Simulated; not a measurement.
# NiN2Cl2, PBE0: a self-consistent calculation at fixed positions

Program: an electronic-structure code (development build), plane waves with its own PAW datasets. The cell is a known structure type with other elements put in, at an estimated volume. It was generated, and needn't be a real material.

## Input

Lengths are in Å, energies in eV and positions fractional. Keys for the starting density, mixing and convergence are left out.

```yaml
crystal:
  lattice:
    - [3.917071, 3.97012, 0.0]
    - [3.917071, -3.97012, 0.0]
    - [0.0, 0.0, -3.79281]
  atoms:
    - { symbol: Ni, position: [0.0, 0.0, 0.0], spin: 2.0 }
    - { symbol: "N", position: [0.25, 0.75, 0.0] }
    - { symbol: "N", position: [0.75, 0.25, 0.0] }
    - { symbol: Cl, position: [0.226, 0.226, 0.5] }
    - { symbol: Cl, position: [0.774, 0.774, 0.5] }
kpoints:
  mp_grid: { grid: [3, 3, 5], shift: [0, 0, 0] }
magnetization:
  spin_polarized: true
scf:
  occupations: { method: fermi_dirac }
hamiltonian:
  pseudopotentials: { kind: paw }
  xc: pbe0
basis:
  ecutwfc: 420
```

## Result

- Free energy: -8759.4924 eV per cell, -1751.8985 eV per atom (its zero depends on the PAW datasets)
- Energy extrapolated to zero smearing: -8759.4924 eV per cell
- Valence electrons: 42
- k-points at the start of the run: 12
- Spin: collinear
- Total spin moment of the cell: about -4.0 μB

Electrons near each atom are the smooth valence density's integral over a sphere (radii in Å: Ni 1.38, N 1.02, Cl 1.28). The spheres may overlap, only waves up to 11 Å⁻¹ are summed, and the values aren't ionic charges. The spin moments are the program's own, from other spheres that don't overlap.

| Atom | Electrons | Spin moment, μB |
|---|---|---|
| Ni 1 | 17.22 | 1.39 |
| N 2 | 4.13 | -2.02 |
| N 3 | 4.13 | -2.02 |
| Cl 4 | 6.14 | -0.04 |
| Cl 5 | 6.14 | -0.04 |

Long-wave Fourier components of the smooth valence density, as its integral over the cell times exp(-iG·r), in electrons:

| h k l | d, Å | Re | Im |
|---|---|---|---|
| 0 1 0 | 5.577 | 17.9 | 0.00 |
| 1 0 0 | 5.577 | 17.9 | 0.00 |
| 1 -1 0 | 3.970 | 16.7 | 0.00 |
| 1 1 0 | 3.917 | 13.3 | 0.00 |
| 0 0 1 | 3.793 | 12.8 | 0.00 |
| 0 1 1 | 3.136 | 12.5 | 0.00 |
| 0 1 -1 | 3.136 | 12.5 | 0.00 |
| 1 0 1 | 3.136 | 12.5 | 0.00 |
| 1 0 -1 | 3.136 | 12.5 | 0.00 |
| 0 2 0 | 2.788 | 1.19 | 0.00 |
| 2 0 0 | 2.788 | 1.19 | 0.00 |
| 1 -1 1 | 2.743 | 1.00 | 0.00 |
| 1 -1 -1 | 2.743 | 1.00 | 0.00 |
| 1 1 1 | 2.725 | 24.3 | 0.00 |

This state isn't known to be the ground state.
